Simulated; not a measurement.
# Pt4Ba2Ni2, PBE0: a self-consistent calculation at fixed positions

Program: an electronic-structure code (development build), plane waves with its own PAW datasets. The cell is a known structure type with other elements put in, at an estimated volume. It was generated, and needn't be a real material.

## Input

Lengths are in Å, energies in eV and positions fractional. Keys for the starting density, mixing and convergence are left out.

```yaml
crystal:
  lattice:
    - [4.268069, 0.0, 0.0]
    - [0.0, 4.268069, 0.0]
    - [0.0, 0.0, 8.567932]
  atoms:
    - { symbol: Pt, position: [0.75, 0.25, 0.5] }
    - { symbol: Pt, position: [0.25, 0.75, 0.5] }
    - { symbol: Pt, position: [0.25, 0.25, 0.1528] }
    - { symbol: Pt, position: [0.75, 0.75, 0.8472] }
    - { symbol: Ba, position: [0.25, 0.25, 0.8048] }
    - { symbol: Ba, position: [0.75, 0.75, 0.1952] }
    - { symbol: Ni, position: [0.25, 0.25, 0.4135] }
    - { symbol: Ni, position: [0.75, 0.75, 0.5865] }
kpoints:
  mp_grid: { grid: [3, 3, 1], shift: [0, 0, 0] }
magnetization:
  spin_polarized: false
scf:
  occupations: { method: cold, width: 0.1079 }
hamiltonian:
  pseudopotentials: { kind: paw }
  xc: pbe0
basis:
  ecutwfc: 420
```

## Result

The hybrid ran on the mesh above. Its free energy and density were then corrected to a 4×4×2 mesh, by adding the change that a PBE run showed between the two meshes.

- Free energy: -73669.8303 eV per cell, -9208.7288 eV per atom (its zero depends on the PAW datasets)
- Valence electrons: 128
- k-points at the start of the run: 3
- Spin: not polarised

Electrons near each atom are the smooth valence density's integral over a sphere (radii in Å: Pt 1.40, Ba 1.40, Ni 1.38). The spheres may overlap, only waves up to 11 Å⁻¹ are summed, and the values aren't ionic charges.

| Atom | Electrons |
|---|---|
| Pt 1 | 17.42 |
| Pt 2 | 17.42 |
| Pt 3 | 17.18 |
| Pt 4 | 17.18 |
| Ba 5 | 7.47 |
| Ba 6 | 7.47 |
| Ni 7 | 18.84 |
| Ni 8 | 18.84 |

Long-wave Fourier components of the smooth valence density, as its integral over the cell times exp(-iG·r), in electrons:

| h k l | d, Å | Re | Im |
|---|---|---|---|
| 0 0 1 | 8.568 | -38.1 | 0.00 |
| 0 0 2 | 4.284 | 23.9 | 0.00 |
| 0 1 1 | 3.820 | -27.8 | 0.00 |
| 0 1 -1 | 3.820 | 27.8 | 0.00 |
| 1 0 1 | 3.820 | -27.8 | 0.00 |
| 1 0 -1 | 3.820 | 27.8 | 0.00 |
| 0 1 2 | 3.024 | 7.85 | 0.00 |
| 0 1 -2 | 3.024 | -7.85 | 0.00 |
| 1 0 2 | 3.024 | 7.85 | 0.00 |
| 1 0 -2 | 3.024 | -7.85 | 0.00 |
| 1 1 0 | 3.018 | -34.3 | 0.00 |
| 1 -1 0 | 3.018 | 34.3 | 0.00 |
| 0 0 3 | 2.856 | -44.7 | 0.00 |
| 1 1 1 | 2.847 | -11.9 | 0.00 |

This state isn't known to be the ground state.
